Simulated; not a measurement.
# Ga4Mo2, RPBE: a self-consistent calculation at fixed positions

Program: an electronic-structure code (development build), plane waves with its own PAW datasets. The cell is a known structure type with other elements put in, then strained and with its atoms displaced. It was generated, and needn't be a real material.

## Input

Lengths are in Å, energies in eV and positions fractional. Keys for the starting density, mixing and convergence are left out.

```yaml
crystal:
  lattice:
    - [0.001656, 3.851692, -0.009463]
    - [3.841758, 0.001656, -0.004945]
    - [1.929865, 1.942286, -6.329636]
  atoms:
    - { symbol: Ga, position: [0.42991, 0.407063, 0.166534] }
    - { symbol: Ga, position: [0.183636, 0.658624, 0.668292] }
    - { symbol: Ga, position: [0.338099, 0.807107, 0.341048] }
    - { symbol: Ga, position: [0.594147, 0.575341, 0.823581] }
    - { symbol: Mo, position: [0.006907, 0.021543, 0.995779] }
    - { symbol: Mo, position: [0.75384, 0.272798, 0.475124] }
kpoints:
  mp_grid: { grid: [5, 5, 3], shift: [0.0, 0.0, 0.0] }
magnetization:
  spin_polarized: false
scf:
  occupations: { method: methfessel_paxton, width: 0.2839 }
  lower_state_search: "off"
hamiltonian:
  pseudopotentials: { kind: paw }
  xc: rpbe
basis:
  ecutwfc: 420
```

## Result

- Free energy: -25074.9109 eV per cell, -4179.1518 eV per atom (its zero depends on the PAW datasets)
- Energy extrapolated to zero smearing: -25074.9050 eV per cell
- Valence electrons: 80
- k-points at the start of the run: 38
- Spin: not polarised

Electrons near each atom are the smooth valence density's integral over a sphere (radii in Å: Ga 1.40, Mo 1.40). The spheres may overlap, only waves up to 11 Å⁻¹ are summed, and the values aren't ionic charges.

| Atom | Electrons |
|---|---|
| Ga 1 | 12.85 |
| Ga 2 | 12.99 |
| Ga 3 | 12.92 |
| Ga 4 | 12.85 |
| Mo 5 | 12.37 |
| Mo 6 | 12.44 |

Long-wave Fourier components of the smooth valence density, as its integral over the cell times exp(-iG·r), in electrons:

| h k l | d, Å | Re | Im |
|---|---|---|---|
| 0 0 1 | 6.322 | -0.87 | -0.87 |
| 1 0 1 | 3.690 | -4.79 | 8.54 |
| 1 0 0 | 3.679 | -9.17 | -7.55 |
| 0 1 1 | 3.679 | -6.64 | -10.2 |
| 0 1 0 | 3.673 | -11.4 | 6.42 |
| 0 0 2 | 3.161 | -3.26 | 2.82 |
| 1 0 2 | 2.850 | 6.37 | 7.01 |
| 0 1 2 | 2.843 | 9.44 | -7.98 |
| 1 0 -1 | 2.836 | 6.34 | -6.64 |
| 0 1 -1 | 2.836 | 10.1 | 4.39 |
| 1 1 1 | 2.721 | -0.05 | -0.98 |
| 1 -1 0 | 2.719 | 0.14 | 0.59 |
| 1 1 2 | 2.504 | 26.8 | 0.27 |
| 1 -1 1 | 2.499 | 28.0 | -0.08 |

This state isn't known to be the ground state.
